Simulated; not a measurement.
# AgSm, PBEsol with spin-orbit coupling: a self-consistent calculation at fixed positions

Program: an electronic-structure code (development build), plane waves with its own PAW datasets. The cell matches entry 1509544 of the Crystallography Open Database, at 1.048 times its volume per atom.

## Input

Lengths are in Å, energies in eV and positions fractional. Keys for the starting density, mixing and convergence are left out.

```yaml
crystal:
  lattice:
    - [3.73100514, 0.0, 0.0]
    - [0.0, 3.73100514, 0.0]
    - [0.0, 0.0, 3.73100514]
  atoms:
    - { symbol: Ag, position: [0.0, 0.0, 0.0] }
    - { symbol: Sm, position: [0.5, 0.5, 0.5], spin: 5, spin_axis: [-0.43789, 0.03321, -0.89841] }
kpoints:
  mp_grid: { grid: [5, 5, 5], shift: [0.0, 0.0, 0.0] }
magnetization:
  noncollinear: true
  spin_orbit: true
scf:
  occupations: { method: fermi_dirac, width: 0.0362 }
hamiltonian:
  pseudopotentials: { kind: paw_fr }
  xc: pbesol
basis:
  ecutwfc: 420
```

## Result

- Free energy: -15678.2221 eV per cell, -7839.1111 eV per atom (its zero depends on the PAW datasets)
- Energy extrapolated to zero smearing: -15678.1971 eV per cell
- Valence electrons: 35
- k-points at the start of the run: 63
- Spin: spinor wavefunctions
- Total spin moment of the cell: about (-3.4, 3.4, -3.4) μB

Electrons near each atom are the smooth valence density's integral over a sphere (radii in Å: Ag 1.40, Sm 1.40). The spheres may overlap, only waves up to 11 Å⁻¹ are summed, and the values aren't ionic charges. The spin moments are the program's own, under a smooth weight round each atom that overlaps its neighbours', so an atom can show some of a neighbour's spin and they needn't add up to the total.

| Atom | Electrons | Spin moment (x, y, z), μB |
|---|---|---|
| Ag 1 | 18.08 | -0.01, 0.01, -0.01 |
| Sm 2 | 13.72 | -3.06, 3.08, -3.01 |

Long-wave Fourier components of the smooth valence density, as its integral over the cell times exp(-iG·r), in electrons:

| h k l | d, Å | Re | Im |
|---|---|---|---|
| 0 0 1 | 3.731 | 4.04 | 0.00 |
| 0 1 0 | 3.731 | 4.04 | 0.00 |
| 1 0 0 | 3.731 | 4.04 | 0.00 |
| 0 1 1 | 2.638 | 19.0 | 0.00 |
| 0 1 -1 | 2.638 | 19.0 | 0.00 |
| 1 0 1 | 2.638 | 19.0 | 0.00 |
| 1 0 -1 | 2.638 | 19.0 | 0.00 |
| 1 1 0 | 2.638 | 19.0 | 0.00 |
| 1 -1 0 | 2.638 | 19.0 | 0.00 |
| 1 1 1 | 2.154 | 3.16 | 0.00 |
| 1 1 -1 | 2.154 | 3.16 | 0.00 |
| 1 -1 1 | 2.154 | 3.18 | 0.00 |
| 1 -1 -1 | 2.154 | 3.16 | 0.00 |
| 0 0 2 | 1.865 | 12.1 | 0.00 |

This state isn't known to be the ground state. An open f shell has many self-consistent states, and a run often ends in a higher one.
